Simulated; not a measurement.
# Al2TeGe2, a composed functional: a self-consistent calculation at fixed positions

Program: an electronic-structure code (development build), plane waves with its own PAW datasets. The cell is a known structure type with other elements put in, then strained and with its atoms displaced. It was generated, and needn't be a real material.

## Input

Lengths are in Å, energies in eV and positions fractional. Keys for the starting density, mixing and convergence are left out.

```yaml
crystal:
  lattice:
    - [4.451981, -0.004521, 0.003785]
    - [-2.229906, 3.80693, -0.018356]
    - [0.006019, -0.030229, 6.967739]
  atoms:
    - { symbol: Al, position: [0.350513, 0.684722, 0.657411] }
    - { symbol: Al, position: [0.659514, 0.321504, 0.339677] }
    - { symbol: Te, position: [0.985305, 0.978267, 0.002687] }
    - { symbol: Ge, position: [0.319634, 0.598636, 0.252352] }
    - { symbol: Ge, position: [0.613241, 0.313145, 0.756681] }
kpoints:
  mp_grid: { grid: [3, 3, 2], shift: [0, 0, 0] }
magnetization:
  spin_polarized: false
scf:
  occupations: { method: fermi_dirac }
hamiltonian:
  pseudopotentials: { kind: paw }
  xc:
    exchange: pbe
    correlation: pbe
    exx: { coeff: 0.192, omega: 0.32 }
basis:
  ecutwfc: 420
```

## Result

The hybrid ran on the mesh above. Its free energy and density were then corrected to a 5×5×3 mesh, by adding the change that a PBE run showed between the two meshes.

- Free energy: -16648.5276 eV per cell, -3329.7055 eV per atom (its zero depends on the PAW datasets)
- Valence electrons: 50
- k-points at the start of the run: 10
- Spin: not polarised

Electrons near each atom are the smooth valence density's integral over a sphere (radii in Å: Al 1.40, Te 1.40, Ge 1.40). The spheres may overlap, only waves up to 11 Å⁻¹ are summed, and the values aren't ionic charges.

| Atom | Electrons |
|---|---|
| Al 1 | 1.92 |
| Al 2 | 1.90 |
| Te 3 | 13.98 |
| Ge 4 | 12.90 |
| Ge 5 | 12.88 |

Long-wave Fourier components of the smooth valence density, as its integral over the cell times exp(-iG·r), in electrons:

| h k l | d, Å | Re | Im |
|---|---|---|---|
| 0 0 1 | 6.968 | 12.2 | -0.27 |
| 1 -1 0 | 3.846 | 4.84 | -0.12 |
| 1 0 0 | 3.839 | -2.89 | -1.71 |
| 0 1 0 | 3.805 | -2.84 | -2.18 |
| 0 0 2 | 3.484 | -11.0 | 0.83 |
| 1 -1 1 | 3.376 | 29.4 | -2.51 |
| 1 0 -1 | 3.367 | 25.5 | 5.02 |
| 1 -1 -1 | 3.359 | -8.31 | 0.45 |
| 1 0 1 | 3.358 | -4.61 | -2.26 |
| 0 1 -1 | 3.351 | -3.95 | -3.35 |
| 0 1 1 | 3.327 | 24.7 | 5.16 |
| 1 -1 2 | 2.590 | 13.1 | -1.21 |
| 1 0 -2 | 2.584 | 19.0 | 3.88 |
| 0 1 -2 | 2.580 | 17.8 | 4.88 |

This state isn't known to be the ground state.
